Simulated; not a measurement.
# O3LaV, PBE: a self-consistent calculation at fixed positions

Program: an electronic-structure code (development build), plane waves with its own PAW datasets. The cell is strained, with displaced atoms. It was generated, and needn't be a real material.

## Input

Lengths are in Å, energies in eV and positions fractional. Keys for the starting density, mixing and convergence are left out.

```yaml
crystal:
  lattice:
    - [3.885382, 0.032064, -0.002196]
    - [0.032064, 3.858218, -0.033057]
    - [-0.002196, -0.033057, 3.836019]
  atoms:
    - { symbol: O, position: [0.487123, 0.513494, 0.967926] }
    - { symbol: O, position: [0.006901, 0.454052, 0.508076] }
    - { symbol: O, position: [0.506418, 0.031537, 0.472522] }
    - { symbol: La, position: [0.045437, 0.002111, 0.977282] }
    - { symbol: V, position: [0.539219, 0.502409, 0.500568] }
kpoints:
  mp_grid: { grid: [5, 5, 5], shift: [0.5, 0.5, 0.5] }
magnetization:
  spin_polarized: false
scf:
  occupations: { method: gaussian, width: 0.0356 }
  lower_state_search: "off"
hamiltonian:
  pseudopotentials: { kind: paw }
  xc: pbe
basis:
  ecutwfc: 420
```

## Result

- Free energy: -10870.9225 eV per cell, -2174.1845 eV per atom (its zero depends on the PAW datasets)
- Energy extrapolated to zero smearing: -10870.9202 eV per cell
- Valence electrons: 42
- k-points at the start of the run: 63
- Spin: not polarised

Electrons near each atom are the smooth valence density's integral over a sphere (radii in Å: O 0.95, La 1.40, V 1.40). The spheres may overlap, only waves up to 11 Å⁻¹ are summed, and the values aren't ionic charges.

| Atom | Electrons |
|---|---|
| O 1 | 5.78 |
| O 2 | 5.77 |
| O 3 | 5.77 |
| La 4 | 8.22 |
| V 5 | 13.82 |

Long-wave Fourier components of the smooth valence density, as the integral over the cell of the density times exp(-iG·r), in electrons:

| h k l | d, Å | Re | Im |
|---|---|---|---|
| 1 0 0 | 3.885 | -8.94 | 0.29 |
| 0 1 0 | 3.857 | -8.88 | -1.95 |
| 0 0 1 | 3.836 | -9.12 | 1.25 |
| 1 1 0 | 2.760 | 6.86 | -3.11 |
| 0 1 -1 | 2.744 | 7.15 | 3.55 |
| 1 0 -1 | 2.731 | 6.32 | -3.71 |
| 1 0 1 | 2.728 | 6.77 | -2.64 |
| 1 -1 0 | 2.715 | 6.76 | -1.27 |
| 0 1 1 | 2.697 | 6.67 | 0.89 |
| 1 1 -1 | 2.254 | 5.74 | -0.36 |
| 1 -1 1 | 2.228 | 5.61 | 2.35 |
| 1 1 1 | 2.227 | 6.17 | 2.52 |
| 1 -1 -1 | 2.204 | 5.85 | -0.49 |
| 2 0 0 | 1.942 | 14.5 | -3.27 |

This state isn't known to be the ground state.
